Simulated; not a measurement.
# Ca2O10RbHf3, r2SCAN: a self-consistent calculation at fixed positions

Program: an electronic-structure code (development build), plane waves with its own PAW datasets. The cell is a known structure type with other elements put in, at an estimated volume. It was generated, and needn't be a real material.

## Input

Lengths are in Å, energies in eV and positions fractional. Keys for the starting density, mixing and convergence are left out.

```yaml
crystal:
  lattice:
    - [3.973871, 0.0, 0.0]
    - [0.0, 3.973871, 0.0]
    - [0.0, 0.0, 15.498644]
  atoms:
    - { symbol: Ca, position: [0.5, 0.5, 0.146] }
    - { symbol: Ca, position: [0.5, 0.5, 0.854] }
    - { symbol: O, position: [0.0, 0.0, 0.404] }
    - { symbol: O, position: [0.0, 0.0, 0.596] }
    - { symbol: O, position: [0.0, 0.5, 0.264] }
    - { symbol: O, position: [0.5, 0.0, 0.264] }
    - { symbol: O, position: [0.0, 0.5, 0.736] }
    - { symbol: O, position: [0.5, 0.0, 0.736] }
    - { symbol: O, position: [0.0, 0.5, 0.0] }
    - { symbol: O, position: [0.5, 0.0, 0.0] }
    - { symbol: O, position: [0.0, 0.0, 0.122] }
    - { symbol: O, position: [0.0, 0.0, 0.878] }
    - { symbol: Rb, position: [0.5, 0.5, 0.5] }
    - { symbol: Hf, position: [0.0, 0.0, 0.0] }
    - { symbol: Hf, position: [0.0, 0.0, 0.2835] }
    - { symbol: Hf, position: [0.0, 0.0, 0.7165] }
kpoints:
  mp_grid: { grid: [5, 5, 2], shift: [0.0, 0.0, 0.5] }
magnetization:
  spin_polarized: false
scf:
  occupations: { method: fermi_dirac }
  lower_state_search: "off"
hamiltonian:
  pseudopotentials: { kind: paw }
  xc: r2scan
basis:
  ecutwfc: 500
```

## Result

- Free energy: -59823.8012 eV per cell, -3738.9876 eV per atom (its zero depends on the PAW datasets)
- Energy extrapolated to zero smearing: -59823.5378 eV per cell
- Valence electrons: 167
- k-points at the start of the run: 6
- Spin: not polarised

Electrons near each atom are the smooth valence density's integral over a sphere (radii in Å: Ca 1.40, O 0.95, Rb 1.40, Hf 1.40). The spheres may overlap, only waves up to 11 Å⁻¹ are summed, and the values aren't ionic charges.

| Atom | Electrons |
|---|---|
| Ca 1 | 8.25 |
| Ca 2 | 8.25 |
| O 3 | 5.62 |
| O 4 | 5.62 |
| O 5 | 5.77 |
| O 6 | 5.77 |
| O 7 | 5.77 |
| O 8 | 5.77 |
| O 9 | 5.79 |
| O 10 | 5.79 |
| O 11 | 5.72 |
| O 12 | 5.72 |
| Rb 13 | 7.44 |
| Hf 14 | 25.35 |
| Hf 15 | 24.87 |
| Hf 16 | 24.87 |

Long-wave Fourier components of the smooth valence density, as its integral over the cell times exp(-iG·r), in electrons:

| h k l | d, Å | Re | Im |
|---|---|---|---|
| 0 0 1 | 15.499 | 26.5 | 0.00 |
| 0 0 2 | 7.749 | -23.3 | 0.00 |
| 0 0 3 | 5.166 | 39.4 | 0.00 |
| 0 1 0 | 3.974 | 62.1 | 0.00 |
| 1 0 0 | 3.974 | 62.1 | 0.00 |
| 0 0 4 | 3.875 | 52.2 | 0.00 |
| 0 1 1 | 3.849 | 7.90 | 0.00 |
| 0 1 -1 | 3.849 | 7.90 | 0.00 |
| 1 0 1 | 3.849 | 7.90 | 0.00 |
| 1 0 -1 | 3.849 | 7.90 | 0.00 |
| 0 1 2 | 3.536 | -13.5 | 0.00 |
| 0 1 -2 | 3.536 | -13.5 | 0.00 |
| 1 0 2 | 3.536 | -13.5 | 0.00 |
| 1 0 -2 | 3.536 | -13.5 | 0.00 |

This state isn't known to be the ground state.
